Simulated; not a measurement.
# Lu2Co4, r2SCAN: a self-consistent calculation at fixed positions

Program: an electronic-structure code (development build), plane waves with its own PAW datasets. The cell is a known structure type with other elements put in, at an estimated volume. It was generated, and needn't be a real material.

## Input

Lengths are in Å, energies in eV and positions fractional. Keys for the starting density, mixing and convergence are left out.

```yaml
crystal:
  lattice:
    - [0.0, 3.527201, 3.527201]
    - [3.527201, 0.0, 3.527201]
    - [3.527201, 3.527201, 0.0]
  atoms:
    - { symbol: Lu, position: [0.0, 0.0, 0.0] }
    - { symbol: Lu, position: [0.25, 0.25, 0.25] }
    - { symbol: Co, position: [0.625, 0.625, 0.625] }
    - { symbol: Co, position: [0.125, 0.625, 0.625] }
    - { symbol: Co, position: [0.625, 0.625, 0.125] }
    - { symbol: Co, position: [0.625, 0.125, 0.625] }
kpoints:
  mp_grid: { grid: [5, 5, 5], shift: [0.0, 0.0, 0.0] }
magnetization:
  spin_polarized: false
scf:
  occupations: { method: fermi_dirac, width: 0.0388 }
  lower_state_search: "off"
hamiltonian:
  pseudopotentials: { kind: paw }
  xc: r2scan
basis:
  ecutwfc: 500
```

## Result

- Free energy: -50013.8117 eV per cell, -8335.6353 eV per atom (its zero depends on the PAW datasets)
- Energy extrapolated to zero smearing: -50013.7941 eV per cell
- Valence electrons: 118
- k-points at the start of the run: 10
- Spin: not polarised

Electrons near each atom are the smooth valence density's integral over a sphere (radii in Å: Lu 1.40, Co 1.39). The spheres may overlap, only waves up to 11 Å⁻¹ are summed, and the values aren't ionic charges.

| Atom | Electrons |
|---|---|
| Lu 1 | 22.97 |
| Lu 2 | 22.97 |
| Co 3 | 16.89 |
| Co 4 | 16.89 |
| Co 5 | 16.89 |
| Co 6 | 16.89 |

Long-wave Fourier components of the smooth valence density, as its integral over the cell times exp(-iG·r), in electrons:

| h k l | d, Å | Re | Im |
|---|---|---|---|
| 0 0 1 | 4.073 | -0.34 | 0.34 |
| 0 1 0 | 4.073 | -0.34 | 0.34 |
| 1 0 0 | 4.073 | -0.34 | 0.34 |
| 1 1 1 | 4.073 | -0.34 | -0.34 |
| 0 1 -1 | 2.494 | 30.4 | 0.00 |
| 1 0 -1 | 2.494 | 30.4 | 0.00 |
| 1 1 2 | 2.494 | 30.4 | 0.00 |
| 1 2 1 | 2.494 | 30.4 | 0.00 |
| 1 -1 0 | 2.494 | 30.4 | 0.00 |
| 2 1 1 | 2.494 | 30.4 | 0.00 |
| 0 1 2 | 2.127 | 27.6 | 27.6 |
| 0 2 1 | 2.127 | 27.6 | 27.6 |
| 1 0 2 | 2.127 | 27.6 | 27.6 |
| 1 1 -1 | 2.127 | 27.6 | -27.6 |

This state isn't known to be the ground state.
